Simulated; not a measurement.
# Ti2S2Te2, revPBE: a self-consistent calculation at fixed positions

Program: an electronic-structure code (development build), plane waves with its own PAW datasets. The cell is a known structure type with other elements put in, then strained and with its atoms displaced. It was generated, and needn't be a real material.

## Input

Lengths are in Å, energies in eV and positions fractional. Keys for the starting density, mixing and convergence are left out.

```yaml
crystal:
  lattice:
    - [-0.001528, 5.25269, -0.000926]
    - [3.578774, -0.00104, -9.6e-05]
    - [1.788795, 2.626954, -6.411001]
  atoms:
    - { symbol: Ti, position: [0.128387, 0.628656, 0.770118] }
    - { symbol: Ti, position: [0.873775, 0.389477, 0.236457] }
    - { symbol: S, position: [0.258301, 0.989381, 0.004448] }
    - { symbol: S, position: [0.74991, 0.040372, 0.978044] }
    - { symbol: Te, position: [0.274465, 0.31167, 0.42022] }
    - { symbol: Te, position: [0.708378, 0.706606, 0.577183] }
kpoints:
  mp_grid: { grid: [4, 5, 3], shift: [0.5, 0.5, 0.0] }
magnetization:
  spin_polarized: false
scf:
  occupations: { method: gaussian, width: 0.2625 }
  lower_state_search: "off"
hamiltonian:
  pseudopotentials: { kind: paw }
  xc: revpbe
basis:
  ecutwfc: 420
```

## Result

- Free energy: -20791.5794 eV per cell, -3465.2632 eV per atom (its zero depends on the PAW datasets)
- Energy extrapolated to zero smearing: -20791.5223 eV per cell
- Valence electrons: 68
- k-points at the start of the run: 30
- Spin: not polarised

Electrons near each atom are the smooth valence density's integral over a sphere (radii in Å: Ti 1.40, S 1.32, Te 1.40). The spheres may overlap, only waves up to 11 Å⁻¹ are summed, and the values aren't ionic charges.

| Atom | Electrons |
|---|---|
| Ti 1 | 10.80 |
| Ti 2 | 10.77 |
| S 3 | 5.28 |
| S 4 | 5.27 |
| Te 5 | 14.19 |
| Te 6 | 14.20 |

Long-wave Fourier components of the smooth valence density, as its integral over the cell times exp(-iG·r), in electrons:

| h k l | d, Å | Re | Im |
|---|---|---|---|
| 0 0 1 | 6.410 | -12.5 | 0.30 |
| 1 0 1 | 4.861 | 7.04 | -0.88 |
| 1 0 0 | 4.860 | 7.93 | -0.37 |
| 0 1 1 | 3.447 | -9.15 | 0.87 |
| 0 1 0 | 3.447 | -12.2 | 0.47 |
| 1 0 2 | 3.316 | 4.81 | 1.33 |
| 1 0 -1 | 3.314 | 3.46 | 0.42 |
| 0 0 2 | 3.205 | 1.76 | 1.44 |
| 1 -1 0 | 2.958 | 3.04 | 1.27 |
| 1 1 1 | 2.957 | 4.56 | 1.28 |
| 0 1 2 | 2.744 | 22.6 | -1.14 |
| 0 1 -1 | 2.744 | 24.9 | -1.73 |
| 1 -1 1 | 2.686 | -16.8 | -1.84 |
| 1 -1 -1 | 2.686 | -16.8 | -1.69 |

This state isn't known to be the ground state.
